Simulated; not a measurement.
# Sr2Sn4Ag4, a composed functional: a self-consistent calculation at fixed positions

Program: an electronic-structure code (development build), plane waves with its own PAW datasets. The cell is strained, with displaced atoms. It was generated, and needn't be a real material.

## Input

Lengths are in Å, energies in eV and positions fractional. Keys for the starting density, mixing and convergence are left out.

```yaml
crystal:
  lattice:
    - [-2.227487, 2.2246, 5.730995]
    - [4.519692, 0.030418, 0.013656]
    - [0.060835, 9.15733, -0.078865]
  atoms:
    - { symbol: Sr, position: [0.988396, 0.973415, 0.024221] }
    - { symbol: Sr, position: [0.018001, 0.089987, 0.477193] }
    - { symbol: Sn, position: [0.770368, 0.381171, 0.31748] }
    - { symbol: Sn, position: [0.730096, 0.351853, 0.831159] }
    - { symbol: Sn, position: [0.249107, 0.642375, 0.187207] }
    - { symbol: Sn, position: [0.2355, 0.580461, 0.683817] }
    - { symbol: Ag, position: [0.497581, 0.271163, 0.609571] }
    - { symbol: Ag, position: [0.517798, 0.268183, 0.107278] }
    - { symbol: Ag, position: [0.488892, 0.720992, 0.903213] }
    - { symbol: Ag, position: [0.487614, 0.741462, 0.382212] }
kpoints:
  mp_grid: { grid: [3, 4, 2], shift: [0.0, 0.5, 0.0] }
magnetization:
  spin_polarized: false
scf:
  occupations: { method: methfessel_paxton, width: 0.2745 }
  lower_state_search: "off"
hamiltonian:
  pseudopotentials: { kind: paw }
  xc: { exchange: rpw86, correlation: lda }
basis:
  ecutwfc: 420
```

## Result

- Free energy: -62529.8105 eV per cell, -6252.9810 eV per atom (its zero depends on the PAW datasets)
- Energy extrapolated to zero smearing: -62529.8126 eV per cell
- Valence electrons: 152
- k-points at the start of the run: 12
- Spin: not polarised

Electrons near each atom are the smooth valence density's integral over a sphere (radii in Å: Sr 1.40, Sn 1.40, Ag 1.40). The spheres may overlap, only waves up to 11 Å⁻¹ are summed, and the values aren't ionic charges.

| Atom | Electrons |
|---|---|
| Sr 1 | 8.07 |
| Sr 2 | 8.10 |
| Sn 3 | 12.53 |
| Sn 4 | 12.55 |
| Sn 5 | 12.60 |
| Sn 6 | 12.47 |
| Ag 7 | 18.27 |
| Ag 8 | 18.36 |
| Ag 9 | 18.32 |
| Ag 10 | 18.26 |

Long-wave Fourier components of the smooth valence density, as its integral over the cell times exp(-iG·r), in electrons:

| h k l | d, Å | Re | Im |
|---|---|---|---|
| 0 0 1 | 8.559 | 2.35 | -4.87 |
| 1 0 1 | 5.833 | -1.79 | 1.66 |
| 1 0 0 | 5.757 | -50.6 | -1.31 |
| 0 0 2 | 4.279 | -1.46 | 1.15 |
| 1 0 2 | 4.229 | -29.3 | 1.05 |
| 0 1 0 | 4.216 | -25.2 | -4.67 |
| 1 -1 0 | 4.198 | -13.8 | 3.47 |
| 1 0 -1 | 4.143 | -4.08 | 5.71 |
| 0 1 1 | 4.011 | 5.78 | 1.52 |
| 1 -1 1 | 3.962 | -0.26 | -0.37 |
| 1 -1 -1 | 3.602 | -0.87 | -7.24 |
| 0 1 -1 | 3.588 | -4.23 | 8.01 |
| 0 1 2 | 3.238 | -9.02 | -1.34 |
| 1 -1 2 | 3.195 | -8.22 | -2.84 |

This state isn't known to be the ground state.
